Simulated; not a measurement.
# Pt4Zr4In4, r2SCAN: a self-consistent calculation at fixed positions

Program: an electronic-structure code (development build), plane waves with its own PAW datasets. The cell is a known structure type with other elements put in, at an estimated volume. It was generated, and needn't be a real material.

## Input

Lengths are in Å, energies in eV and positions fractional. Keys for the starting density, mixing and convergence are left out.

```yaml
crystal:
  lattice:
    - [7.048778, 0.0, 0.0]
    - [0.0, 4.168897, 0.0]
    - [0.0, 0.0, 8.055822]
  atoms:
    - { symbol: Pt, position: [0.14563, 0.25, 0.0638] }
    - { symbol: Pt, position: [0.35437, 0.75, 0.5638] }
    - { symbol: Pt, position: [0.64563, 0.25, 0.4362] }
    - { symbol: Pt, position: [0.85437, 0.75, 0.9362] }
    - { symbol: Zr, position: [0.02422, 0.25, 0.67823] }
    - { symbol: Zr, position: [0.47578, 0.75, 0.17823] }
    - { symbol: Zr, position: [0.52422, 0.25, 0.82177] }
    - { symbol: Zr, position: [0.97578, 0.75, 0.32177] }
    - { symbol: In, position: [0.26297, 0.25, 0.37804] }
    - { symbol: In, position: [0.23703, 0.75, 0.87804] }
    - { symbol: In, position: [0.76297, 0.25, 0.12196] }
    - { symbol: In, position: [0.73703, 0.75, 0.62196] }
kpoints:
  mp_grid: { grid: [3, 4, 3], shift: [0.0, 0.5, 0.0] }
magnetization:
  spin_polarized: false
scf:
  occupations: { method: fermi_dirac }
  lower_state_search: "off"
hamiltonian:
  pseudopotentials: { kind: paw }
  xc: r2scan
basis:
  ecutwfc: 500
```

## Result

- Free energy: -89381.9780 eV per cell, -7448.4982 eV per atom (its zero depends on the PAW datasets)
- Energy extrapolated to zero smearing: -89381.8030 eV per cell
- Valence electrons: 172
- k-points at the start of the run: 8
- Spin: not polarised

Electrons near each atom are the smooth valence density's integral over a sphere (radii in Å: Pt 1.40, Zr 1.40, In 1.40). The spheres may overlap, only waves up to 11 Å⁻¹ are summed, and the values aren't ionic charges.

| Atom | Electrons |
|---|---|
| Pt 1 | 17.06 |
| Pt 2 | 17.06 |
| Pt 3 | 17.06 |
| Pt 4 | 17.06 |
| Zr 5 | 9.84 |
| Zr 6 | 9.84 |
| Zr 7 | 9.84 |
| Zr 8 | 9.84 |
| In 9 | 11.90 |
| In 10 | 11.90 |
| In 11 | 11.90 |
| In 12 | 11.90 |

Long-wave Fourier components of the smooth valence density, as its integral over the cell times exp(-iG·r), in electrons:

| h k l | d, Å | Re | Im |
|---|---|---|---|
| 1 0 1 | 5.305 | 20.7 | 0.00 |
| 1 0 -1 | 5.305 | 20.7 | 0.00 |
| 0 0 2 | 4.028 | 19.9 | 0.00 |
| 0 1 1 | 3.703 | -18.8 | 0.00 |
| 0 1 -1 | 3.703 | 18.8 | 0.00 |
| 2 0 0 | 3.524 | -20.4 | 0.00 |
| 1 0 2 | 3.497 | 2.69 | 0.00 |
| 1 0 -2 | 3.497 | -2.69 | 0.00 |
| 1 1 1 | 3.278 | -9.24 | 0.00 |
| 1 1 -1 | 3.278 | -9.24 | 0.00 |
| 1 -1 1 | 3.278 | 9.24 | 0.00 |
| 1 -1 -1 | 3.278 | 9.24 | 0.00 |
| 2 0 1 | 3.229 | -7.14 | 0.00 |
| 2 0 -1 | 3.229 | 7.14 | 0.00 |

This state isn't known to be the ground state.
